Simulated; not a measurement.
# Ge4O16Cd4Li8, PBE: a self-consistent calculation at fixed positions

Program: an electronic-structure code (development build), plane waves with its own PAW datasets. The cell is a crystal's, with a point defect. It was generated, and needn't be a real material. It carries a charge of +2 e.

## Input

Lengths are in Å, energies in eV and positions fractional. Keys for the starting density, mixing and convergence are left out.

```yaml
crystal:
  lattice:
    - [6.857355, 0.054497, 0.018648]
    - [0.059301, 5.525822, 5.258675]
    - [-0.030487, -5.478359, 5.208066]
  atoms:
    - { symbol: Ge, position: [0.501271, 0.593048, 0.404936] }
    - { symbol: Ge, position: [0.502632, 0.096108, 0.909172] }
    - { symbol: Ge, position: [0.004872, 0.160511, 0.350325] }
    - { symbol: Ge, position: [0.994936, 0.657496, 0.851267] }
    - { symbol: O, position: [0.503526, 0.287725, 0.090586] }
    - { symbol: O, position: [0.50163, 0.79009, 0.592408] }
    - { symbol: O, position: [0.000916, 0.841317, 0.035455] }
    - { symbol: O, position: [0.998304, 0.345109, 0.538588] }
    - { symbol: O, position: [0.280121, 0.613308, 0.270554] }
    - { symbol: O, position: [0.283272, 0.110012, 0.772845] }
    - { symbol: O, position: [0.221449, 0.027665, 0.366094] }
    - { symbol: O, position: [0.216858, 0.524402, 0.86664] }
    - { symbol: O, position: [0.713266, 0.610677, 0.272299] }
    - { symbol: O, position: [0.718289, 0.109295, 0.777393] }
    - { symbol: O, position: [0.786565, 0.025757, 0.365694] }
    - { symbol: O, position: [0.784938, 0.528399, 0.868071] }
    - { symbol: Cd, position: [0.001988, 0.592339, 0.412985] }
    - { symbol: Cd, position: [0.001461, 0.093417, 0.909379] }
    - { symbol: Cd, position: [0.497296, 0.154935, 0.342979] }
    - { symbol: Cd, position: [0.498955, 0.655842, 0.842795] }
    - { symbol: Li, position: [0.262535, 0.419472, 0.090155] }
    - { symbol: Li, position: [0.256297, 0.919644, 0.586257] }
    - { symbol: Li, position: [0.24295, 0.841668, 0.170167] }
    - { symbol: Li, position: [0.240031, 0.341309, 0.673132] }
    - { symbol: Li, position: [0.7397, 0.425504, 0.090435] }
    - { symbol: Li, position: [0.741208, 0.923085, 0.58997] }
    - { symbol: Li, position: [0.755709, 0.841407, 0.175581] }
    - { symbol: O, position: [0.762833, 0.338742, 0.672204] }
    - { symbol: O, position: [0.997153, 0.303771, 0.139071] }
    - { symbol: Li, position: [0.999043, 0.795787, 0.636647] }
    - { symbol: O, position: [0.48842, 0.887058, 0.053367] }
    - { symbol: O, position: [0.503071, 0.393803, 0.549965] }
kpoints:
  mp_grid: { grid: [3, 3, 3], shift: [0.0, 0.5, 0.0] }
magnetization:
  spin_polarized: false
scf:
  occupations: { method: fermi_dirac }
  lower_state_search: "off"
hamiltonian:
  pseudopotentials: { kind: paw }
  xc: pbe
total_charge: 2
basis:
  ecutwfc: 420
```

## Result

- Free energy: -60927.1159 eV per cell, -1903.9724 eV per atom (its zero depends on the PAW datasets)
- Energy extrapolated to zero smearing: -60926.9248 eV per cell
- Valence electrons: 254
- k-points at the start of the run: 14
- Spin: not polarised

Electrons near each atom are the smooth valence density's integral over a sphere (radii in Å: Ge 1.40, O 0.95, Cd 1.40, Li 1.40). The spheres may overlap, only waves up to 11 Å⁻¹ are summed, and the values aren't ionic charges.

| Atom | Electrons |
|---|---|
| Ge 1 | 13.84 |
| Ge 2 | 13.79 |
| Ge 3 | 13.79 |
| Ge 4 | 13.98 |
| O 5 | 5.62 |
| O 6 | 5.61 |
| O 7 | 5.61 |
| O 8 | 5.53 |
| O 9 | 5.64 |
| O 10 | 5.67 |
| O 11 | 5.70 |
| O 12 | 5.67 |
| O 13 | 5.68 |
| O 14 | 5.61 |
| O 15 | 5.66 |
| O 16 | 5.63 |
| Cd 17 | 18.71 |
| Cd 18 | 18.71 |
| Cd 19 | 18.68 |
| Cd 20 | 18.69 |
| Li 21 | 3.62 |
| Li 22 | 3.47 |
| Li 23 | 3.63 |
| Li 24 | 3.48 |
| Li 25 | 3.69 |
| Li 26 | 3.45 |
| Li 27 | 3.44 |
| O 28 | 5.13 |
| O 29 | 5.55 |
| Li 30 | 3.32 |
| O 31 | 5.56 |
| O 32 | 5.50 |

Long-wave Fourier components of the smooth valence density, as the integral over the cell of the density times exp(-iG·r), in electrons:

| h k l | d, Å | Re | Im |
|---|---|---|---|
| 0 1 0 | 7.618 | -3.21 | -5.44 |
| 0 0 1 | 7.549 | 1.22 | 0.05 |
| 1 0 0 | 6.857 | -3.07 | 2.31 |
| 0 1 -1 | 5.501 | 28.4 | 5.85 |
| 0 1 1 | 5.233 | 4.97 | 1.43 |
| 1 1 0 | 5.135 | 0.45 | -5.78 |
| 1 0 -1 | 5.094 | 5.01 | 0.06 |
| 1 -1 0 | 5.059 | -3.87 | 1.06 |
| 1 0 1 | 5.058 | -1.64 | -2.30 |
| 1 1 -1 | 4.325 | -2.47 | -5.70 |
| 1 -1 1 | 4.258 | 0.44 | 3.05 |
| 1 1 1 | 4.171 | 13.2 | 5.79 |
| 1 -1 -1 | 4.149 | 12.7 | -0.65 |
| 0 2 0 | 3.809 | 5.60 | -76.8 |

This state isn't known to be the ground state.
